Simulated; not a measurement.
# Er2Pt6, PBE: a self-consistent calculation at fixed positions

Program: an electronic-structure code (development build), plane waves with its own PAW datasets. The cell matches entry 1524324 of the Crystallography Open Database, at 0.973 times its volume per atom.

## Input

Lengths are in Å, energies in eV and positions fractional. Keys for the starting density, mixing and convergence are left out.

```yaml
crystal:
  lattice:
    - [4.01496174, 0.0, 0.0]
    - [0.0, 4.01496174, 0.0]
    - [0.0, 0.0, 8.02992348]
  atoms:
    - { symbol: Er, position: [0.0, 0.0, 0.0] }
    - { symbol: Er, position: [0.0, 0.0, 0.5] }
    - { symbol: Pt, position: [0.0, 0.5, 0.25] }
    - { symbol: Pt, position: [0.0, 0.5, 0.75] }
    - { symbol: Pt, position: [0.5, 0.0, 0.25] }
    - { symbol: Pt, position: [0.5, 0.0, 0.75] }
    - { symbol: Pt, position: [0.5, 0.5, 0.0] }
    - { symbol: Pt, position: [0.5, 0.5, 0.5] }
kpoints:
  mp_grid: { grid: [5, 5, 3], shift: [0.5, 0.5, 0.5] }
magnetization:
  spin_polarized: true
scf:
  occupations: { method: gaussian, width: 0.2277 }
hamiltonian:
  pseudopotentials: { kind: paw }
  xc: pbe
basis:
  ecutwfc: 420
```

## Result

- Free energy: -99319.2472 eV per cell, -12414.9059 eV per atom (its zero depends on the PAW datasets)
- Energy extrapolated to zero smearing: -99319.1463 eV per cell
- Valence electrons: 152
- k-points at the start of the run: 38 (the crystal's symmetry wasn't imposed)
- Spin: collinear
- Total spin moment of the cell: about 6.0 μB

Electrons near each atom are the smooth valence density's integral over a sphere (radii in Å: Er 1.40, Pt 1.40). The spheres may overlap, only waves up to 11 Å⁻¹ are summed, and the values aren't ionic charges. The spin moments are the program's own, from other spheres that don't overlap.

| Atom | Electrons | Spin moment, μB |
|---|---|---|
| Er 1 | 20.28 | 2.82 |
| Er 2 | 20.28 | 2.82 |
| Pt 3 | 17.11 | 0.05 |
| Pt 4 | 17.11 | 0.05 |
| Pt 5 | 17.11 | 0.05 |
| Pt 6 | 17.11 | 0.05 |
| Pt 7 | 17.11 | 0.05 |
| Pt 8 | 17.11 | 0.05 |

Long-wave Fourier components of the smooth valence density, as its integral over the cell times exp(-iG·r), in electrons:

| h k l | d, Å | Re | Im |
|---|---|---|---|
| 0 0 2 | 4.015 | 7.10 | 0.00 |
| 0 1 0 | 4.015 | 7.11 | 0.00 |
| 1 0 0 | 4.015 | 7.11 | 0.00 |
| 0 1 2 | 2.839 | 7.22 | 0.00 |
| 0 1 -2 | 2.839 | 7.23 | 0.00 |
| 1 0 2 | 2.839 | 7.22 | 0.00 |
| 1 0 -2 | 2.839 | 7.22 | 0.00 |
| 1 1 0 | 2.839 | 7.23 | 0.00 |
| 1 -1 0 | 2.839 | 7.23 | 0.00 |
| 1 1 2 | 2.318 | 71.7 | 0.00 |
| 1 1 -2 | 2.318 | 71.7 | 0.00 |
| 1 -1 2 | 2.318 | 71.7 | 0.00 |
| 1 -1 -2 | 2.318 | 71.7 | 0.00 |
| 0 0 4 | 2.007 | 58.7 | 0.00 |

This state isn't known to be the ground state. An open f shell has many self-consistent states, and a run often ends in a higher one.
